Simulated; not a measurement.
# Ga8Nd8, BLYP: a self-consistent calculation at fixed positions

Program: an electronic-structure code (development build), plane waves with its own PAW datasets. The cell is a known structure type with other elements put in, at an estimated volume. It was generated, and needn't be a real material.

## Input

Lengths are in Å, energies in eV and positions fractional. Keys for the starting density, mixing and convergence are left out.

```yaml
crystal:
  lattice:
    - [16.12762008, 0.0, 0.0]
    - [0.0, 4.08074347, 0.0]
    - [0.0, 0.0, 5.97213272]
  atoms:
    - { symbol: Ga, position: [0.1065, 0.25, 0.2437] }
    - { symbol: Ga, position: [0.3935, 0.75, 0.7437] }
    - { symbol: Ga, position: [0.6065, 0.25, 0.2563] }
    - { symbol: Ga, position: [0.8935, 0.75, 0.7563] }
    - { symbol: Nd, position: [0.0366, 0.25, 0.7498] }
    - { symbol: Nd, position: [0.4634, 0.75, 0.2498] }
    - { symbol: Nd, position: [0.5366, 0.25, 0.7502] }
    - { symbol: Nd, position: [0.9634, 0.75, 0.2502] }
    - { symbol: Ga, position: [0.3568, 0.25, 0.9948] }
    - { symbol: Ga, position: [0.1432, 0.75, 0.4948] }
    - { symbol: Ga, position: [0.8568, 0.25, 0.5052] }
    - { symbol: Ga, position: [0.6432, 0.75, 0.0052] }
    - { symbol: Nd, position: [0.286, 0.25, 0.4875] }
    - { symbol: Nd, position: [0.214, 0.75, 0.9875] }
    - { symbol: Nd, position: [0.786, 0.25, 0.0125] }
    - { symbol: Nd, position: [0.714, 0.75, 0.5125] }
kpoints:
  mp_grid: { grid: [2, 5, 3], shift: [0.0, 0.5, 0.0] }
magnetization:
  spin_polarized: false
scf:
  occupations: { method: fermi_dirac }
  lower_state_search: "off"
hamiltonian:
  pseudopotentials: { kind: paw }
  xc: blyp
basis:
  ecutwfc: 420
```

## Result

- Free energy: -89145.4713 eV per cell, -5571.5920 eV per atom (its zero depends on the PAW datasets)
- Energy extrapolated to zero smearing: -89143.2962 eV per cell
- Valence electrons: 216
- k-points at the start of the run: 12
- Spin: not polarised

Electrons near each atom are the smooth valence density's integral over a sphere (radii in Å: Ga 1.40, Nd 1.40). The spheres may overlap, only waves up to 11 Å⁻¹ are summed, and the values aren't ionic charges.

| Atom | Electrons |
|---|---|
| Ga 1 | 12.26 |
| Ga 2 | 12.26 |
| Ga 3 | 12.26 |
| Ga 4 | 12.26 |
| Nd 5 | 11.59 |
| Nd 6 | 11.59 |
| Nd 7 | 11.59 |
| Nd 8 | 11.59 |
| Ga 9 | 12.26 |
| Ga 10 | 12.26 |
| Ga 11 | 12.26 |
| Ga 12 | 12.26 |
| Nd 13 | 11.59 |
| Nd 14 | 11.59 |
| Nd 15 | 11.59 |
| Nd 16 | 11.59 |

Long-wave Fourier components of the smooth valence density, as the integral over the cell of the density times exp(-iG·r), in electrons:

| h k l | d, Å | Re | Im |
|---|---|---|---|
| 2 0 0 | 8.064 | 0.02 | 0.00 |
| 1 0 1 | 5.601 | -17.7 | 0.00 |
| 1 0 -1 | 5.601 | -17.7 | 0.00 |
| 2 0 1 | 4.799 | -25.6 | 0.00 |
| 2 0 -1 | 4.799 | 25.6 | 0.00 |
| 4 0 0 | 4.032 | -31.8 | 0.00 |
| 3 0 1 | 3.995 | 15.0 | 0.00 |
| 3 0 -1 | 3.995 | 15.0 | 0.00 |
| 2 1 0 | 3.641 | -0.18 | 0.00 |
| 2 -1 0 | 3.641 | 0.18 | 0.00 |
| 0 1 1 | 3.369 | -10.3 | 0.00 |
| 0 1 -1 | 3.369 | 10.3 | 0.00 |
| 4 0 1 | 3.342 | 5.13 | 0.00 |
| 4 0 -1 | 3.342 | -5.13 | 0.00 |

This state isn't known to be the ground state. Spin polarisation was switched off, and a magnetic state may lie much lower.
